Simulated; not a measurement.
# BaF6Na, LDA with spin-orbit coupling: a self-consistent calculation at fixed positions

Program: an electronic-structure code (development build), plane waves with its own PAW datasets. The cell is a known structure type with other elements put in, then strained and with its atoms displaced. It was generated, and needn't be a real material.

## Input

Lengths are in Å, energies in eV and positions fractional. Keys for the starting density, mixing and convergence are left out.

```yaml
crystal:
  lattice:
    - [3.780508, 2.129564, 2.439463]
    - [-3.828598, 2.161643, 2.485004]
    - [0.003736, -4.432004, 2.58743]
  atoms:
    - { symbol: Ba, position: [0.485, 0.506306, 0.464042] }
    - { symbol: F, position: [0.251517, 0.895899, 0.260253] }
    - { symbol: F, position: [0.283029, 0.29478, 0.88914] }
    - { symbol: F, position: [0.879291, 0.226871, 0.244769] }
    - { symbol: F, position: [0.749718, 0.095016, 0.739723] }
    - { symbol: F, position: [0.092787, 0.714074, 0.708724] }
    - { symbol: F, position: [0.729984, 0.721961, 0.083361] }
    - { symbol: Na, position: [0.026752, 0.991796, 0.983451] }
kpoints:
  mp_grid: { grid: [4, 4, 4], shift: [0.0, 0.5, 0.5] }
magnetization:
  noncollinear: true
  spin_orbit: true
scf:
  occupations: { method: fermi_dirac, width: 0.1264 }
hamiltonian:
  pseudopotentials: { kind: paw_fr }
  xc: lda
basis:
  ecutwfc: 420
```

## Result

- Free energy: -12009.6179 eV per cell, -1501.2022 eV per atom (its zero depends on the PAW datasets)
- Energy extrapolated to zero smearing: -12009.2511 eV per cell
- Valence electrons: 61
- k-points at the start of the run: 32
- Spin: spinor wavefunctions, with every site's spin moment under 0.01 μB

Electrons near each atom are the smooth valence density's integral over a sphere (radii in Å: Ba 1.40, F 0.96, Na 1.40). The spheres may overlap, only waves up to 11 Å⁻¹ are summed, and the values aren't ionic charges.

| Atom | Electrons |
|---|---|
| Ba 1 | 7.26 |
| F 2 | 6.52 |
| F 3 | 6.48 |
| F 4 | 6.46 |
| F 5 | 6.46 |
| F 6 | 6.49 |
| F 7 | 6.47 |
| Na 8 | 9.89 |

Long-wave Fourier components of the smooth valence density, as its integral over the cell times exp(-iG·r), in electrons:

| h k l | d, Å | Re | Im |
|---|---|---|---|
| 0 0 1 | 5.041 | 9.85 | 0.09 |
| 0 1 0 | 4.941 | 8.51 | 1.02 |
| 1 0 0 | 4.870 | 9.30 | -0.96 |
| 0 1 -1 | 3.812 | 7.44 | -0.16 |
| 1 -1 0 | 3.804 | 9.00 | 0.16 |
| 1 0 -1 | 3.783 | 6.96 | -1.10 |
| 0 1 1 | 3.300 | 10.5 | -1.54 |
| 1 0 1 | 3.276 | 10.1 | 2.48 |
| 1 1 0 | 3.208 | 13.3 | 2.30 |
| 1 -1 -1 | 3.039 | 14.2 | -1.03 |
| 1 -1 1 | 3.035 | 12.5 | -0.45 |
| 1 1 -1 | 2.970 | 13.7 | 1.37 |
| 0 0 2 | 2.521 | -7.18 | 0.16 |
| 1 1 1 | 2.502 | -21.3 | -4.28 |

A later search on this cell and these settings reached a state 40 meV per atom lower, so the state above isn't the ground state.
